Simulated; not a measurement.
# Ag2As4Ce2, PBE: a self-consistent calculation at fixed positions

Program: an electronic-structure code (development build), plane waves with its own PAW datasets. The cell is strained, with displaced atoms. It was generated, and needn't be a real material.

## Input

Lengths are in Å, energies in eV and positions fractional. Keys for the starting density, mixing and convergence are left out.

```yaml
crystal:
  lattice:
    - [4.126155, 0.000258, -0.011215]
    - [0.000258, 4.131732, -0.018878]
    - [-0.028952, -0.048733, 10.705447]
  atoms:
    - { symbol: Ag, position: [0.762257, 0.251634, 0.001293], spin: 0.0 }
    - { symbol: Ag, position: [0.247365, 0.733439, 0.985394], spin: 0.0 }
    - { symbol: As, position: [0.235579, 0.204829, 0.163478], spin: 0.0 }
    - { symbol: As, position: [0.753912, 0.762838, 0.823421], spin: 0.0 }
    - { symbol: Ce, position: [0.286077, 0.238243, 0.725202], spin: 1.0 }
    - { symbol: Ce, position: [0.707818, 0.785181, 0.267695], spin: -1.0 }
    - { symbol: As, position: [0.717285, 0.270842, 0.494497], spin: 0.0 }
    - { symbol: As, position: [0.26502, 0.742878, 0.502554], spin: 0.0 }
kpoints:
  mp_grid: { grid: [4, 4, 2], shift: [0.0, 0.5, 0.5] }
magnetization:
  spin_polarized: true
scf:
  occupations: { method: fermi_dirac }
hamiltonian:
  pseudopotentials: { kind: paw }
  xc: pbe
basis:
  ecutwfc: 420
```

## Result

- Free energy: -47762.7103 eV per cell, -5970.3388 eV per atom (its zero depends on the PAW datasets)
- Energy extrapolated to zero smearing: -47762.5155 eV per cell
- Valence electrons: 122
- k-points at the start of the run: 16
- Spin: collinear
- Total spin moment of the cell: about -0.1 μB

Electrons near each atom are the smooth valence density's integral over a sphere (radii in Å: Ag 1.40, As 1.40, Ce 1.40). The spheres may overlap, only waves up to 11 Å⁻¹ are summed, and the values aren't ionic charges. The spin moments are the program's own, from other spheres that don't overlap.

| Atom | Electrons | Spin moment, μB |
|---|---|---|
| Ag 1 | 18.12 | 0.00 |
| Ag 2 | 18.13 | 0.00 |
| As 3 | 14.15 | 0.02 |
| As 4 | 14.12 | -0.02 |
| Ce 5 | 9.30 | 0.64 |
| Ce 6 | 9.30 | -0.68 |
| As 7 | 13.91 | 0.00 |
| As 8 | 13.91 | 0.00 |

Long-wave Fourier components of the smooth valence density, as its integral over the cell times exp(-iG·r), in electrons:

| h k l | d, Å | Re | Im |
|---|---|---|---|
| 0 0 1 | 10.705 | 18.6 | 1.77 |
| 0 0 2 | 5.353 | 28.3 | 1.33 |
| 0 1 0 | 4.132 | 2.57 | 0.29 |
| 1 0 0 | 4.126 | -4.18 | -0.27 |
| 0 1 -1 | 3.866 | 11.6 | 2.47 |
| 1 0 -1 | 3.857 | 11.8 | 0.01 |
| 1 0 1 | 3.843 | -0.04 | -0.63 |
| 0 1 1 | 3.843 | -7.17 | -3.55 |
| 0 0 3 | 3.568 | -12.0 | 0.43 |
| 0 1 -2 | 3.285 | 15.0 | 0.31 |
| 1 0 -2 | 3.276 | 18.9 | -0.90 |
| 1 0 2 | 3.259 | -18.9 | -2.24 |
| 0 1 2 | 3.256 | -28.5 | -4.01 |
| 1 1 0 | 2.920 | 16.7 | -1.45 |

This state isn't known to be the ground state. An open f shell has many self-consistent states, and a run often ends in a higher one.
